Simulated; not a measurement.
# P3Au2, B3LYP5: a self-consistent calculation at fixed positions

Program: an electronic-structure code (development build), plane waves with its own PAW datasets. The system is an isolated atom, molecule or cluster in a periodic box.

## Input

Lengths are in Å, energies in eV and positions fractional. Keys for the starting density, mixing and convergence are left out.

```yaml
crystal:
  lattice:
    - [17.657391, 0.0, 0.0]
    - [0.0, 14.858745, 0.0]
    - [0.0, 0.0, 14.459539]
  atoms:
    - { symbol: P, position: [0.53116808, 0.451517903, 0.544191211] }
    - { symbol: P, position: [0.457953233, 0.437939185, 0.413890045] }
    - { symbol: P, position: [0.50121062, 0.597229832, 0.586109955] }
    - { symbol: Au, position: [0.661067765, 0.494471827, 0.465271259] }
    - { symbol: Au, position: [0.338932235, 0.402770168, 0.481796564] }
kpoints:
  mp_grid: { grid: [1, 1, 1], shift: [0, 0, 0] }
magnetization:
  spin_polarized: true
scf:
  occupations: { method: fermi_dirac }
hamiltonian:
  pseudopotentials: { kind: paw }
  xc: b3lyp5
basis:
  ecutwfc: 420
```

## Result

- Free energy: -28580.0840 eV per cell, -5716.0168 eV per atom (its zero depends on the PAW datasets)
- Energy extrapolated to zero smearing: -28580.0840 eV per cell
- Valence electrons: 53
- k-points at the start of the run: 1
- Spin: collinear
- Total spin moment of the cell: about 1.0 μB

Electrons near each atom are the smooth valence density's integral over a sphere (radii in Å: P 1.39, Au 1.40). The spheres may overlap, only waves up to 11 Å⁻¹ are summed, and the values aren't ionic charges. The spin moments are the program's own, from other spheres that don't overlap.

| Atom | Electrons | Spin moment, μB |
|---|---|---|
| P 1 | 4.32 | -0.04 |
| P 2 | 4.22 | -0.33 |
| P 3 | 3.98 | 0.72 |
| Au 4 | 17.63 | 0.08 |
| Au 5 | 17.72 | -0.04 |

Long-wave Fourier components of the smooth valence density, as its integral over the cell times exp(-iG·r), in electrons:

| h k l | d, Å | Re | Im |
|---|---|---|---|
| 1 0 0 | 17.657 | -34.2 | -0.26 |
| 0 1 0 | 14.859 | -46.7 | -11.8 |
| 0 0 1 | 14.460 | -49.3 | -4.83 |
| 1 1 0 | 11.369 | 21.5 | 3.76 |
| 1 -1 0 | 11.369 | 38.5 | -8.90 |
| 1 0 1 | 11.187 | 31.9 | 2.26 |
| 1 0 -1 | 11.187 | 30.6 | -1.52 |
| 0 1 1 | 10.363 | 40.3 | 16.2 |
| 0 1 -1 | 10.363 | 46.7 | 6.82 |
| 1 1 1 | 8.937 | -17.8 | -4.64 |
| 1 1 -1 | 8.937 | -20.7 | -3.03 |
| 1 -1 1 | 8.937 | -39.2 | 5.41 |
| 1 -1 -1 | 8.937 | -32.2 | 11.7 |
| 2 0 0 | 8.829 | -3.24 | 0.48 |

This state isn't known to be the ground state.
